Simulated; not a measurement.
# Co3Se2Sn2, PBE: a self-consistent calculation at fixed positions

Program: an electronic-structure code (development build), plane waves with its own PAW datasets. The cell is a known structure type with other elements put in, at an estimated volume. It was generated, and needn't be a real material.

## Input

Lengths are in Å, energies in eV and positions fractional. Keys for the starting density, mixing and convergence are left out.

```yaml
crystal:
  lattice:
    - [2.753798, 4.769713, 0.0]
    - [-2.753798, 4.769713, 0.0]
    - [0.0, -3.179805, 4.498476]
  atoms:
    - { symbol: Co, position: [0.0, 0.0, 0.5] }
    - { symbol: Co, position: [0.5, 0.0, 0.5] }
    - { symbol: Co, position: [0.0, 0.5, 0.5] }
    - { symbol: Se, position: [0.283, 0.283, 0.849] }
    - { symbol: Se, position: [0.717, 0.717, 0.151] }
    - { symbol: Sn, position: [0.5, 0.5, 0.5] }
    - { symbol: Sn, position: [0.0, 0.0, 0.0] }
kpoints:
  mp_grid: { grid: [4, 4, 4], shift: [0.0, 0.0, 0.0] }
magnetization:
  spin_polarized: false
scf:
  occupations: { method: fermi_dirac }
  lower_state_search: "off"
hamiltonian:
  pseudopotentials: { kind: paw }
  xc: pbe
basis:
  ecutwfc: 420
```

## Result

- Free energy: -38366.3567 eV per cell, -5480.9081 eV per atom (its zero depends on the PAW datasets)
- Energy extrapolated to zero smearing: -38366.2710 eV per cell
- Valence electrons: 111
- k-points at the start of the run: 13
- Spin: not polarised

Electrons near each atom are the smooth valence density's integral over a sphere (radii in Å: Co 1.39, Se 1.40, Sn 1.40). The spheres may overlap, only waves up to 11 Å⁻¹ are summed, and the values aren't ionic charges.

| Atom | Electrons |
|---|---|
| Co 1 | 17.03 |
| Co 2 | 17.03 |
| Co 3 | 17.03 |
| Se 4 | 15.39 |
| Se 5 | 15.39 |
| Sn 6 | 12.19 |
| Sn 7 | 12.20 |

Long-wave Fourier components of the smooth valence density, as its integral over the cell times exp(-iG·r), in electrons:

| h k l | d, Å | Re | Im |
|---|---|---|---|
| 0 0 1 | 4.498 | -28.9 | 0.00 |
| 0 1 0 | 4.497 | 9.30 | 0.00 |
| 1 0 0 | 4.497 | 9.30 | 0.00 |
| 1 1 -1 | 4.497 | 9.30 | 0.00 |
| 0 1 -1 | 3.895 | -17.3 | 0.00 |
| 1 0 -1 | 3.895 | -17.3 | 0.00 |
| 1 1 0 | 3.895 | -17.3 | 0.00 |
| 0 1 1 | 2.754 | 16.8 | 0.00 |
| 1 0 1 | 2.754 | 16.8 | 0.00 |
| 1 1 -2 | 2.754 | 16.8 | 0.00 |
| 1 2 -1 | 2.754 | 23.4 | 0.00 |
| 1 -1 0 | 2.754 | 23.4 | 0.00 |
| 2 1 -1 | 2.754 | 23.4 | 0.00 |
| 0 1 -2 | 2.349 | -4.86 | 0.00 |

This state isn't known to be the ground state.
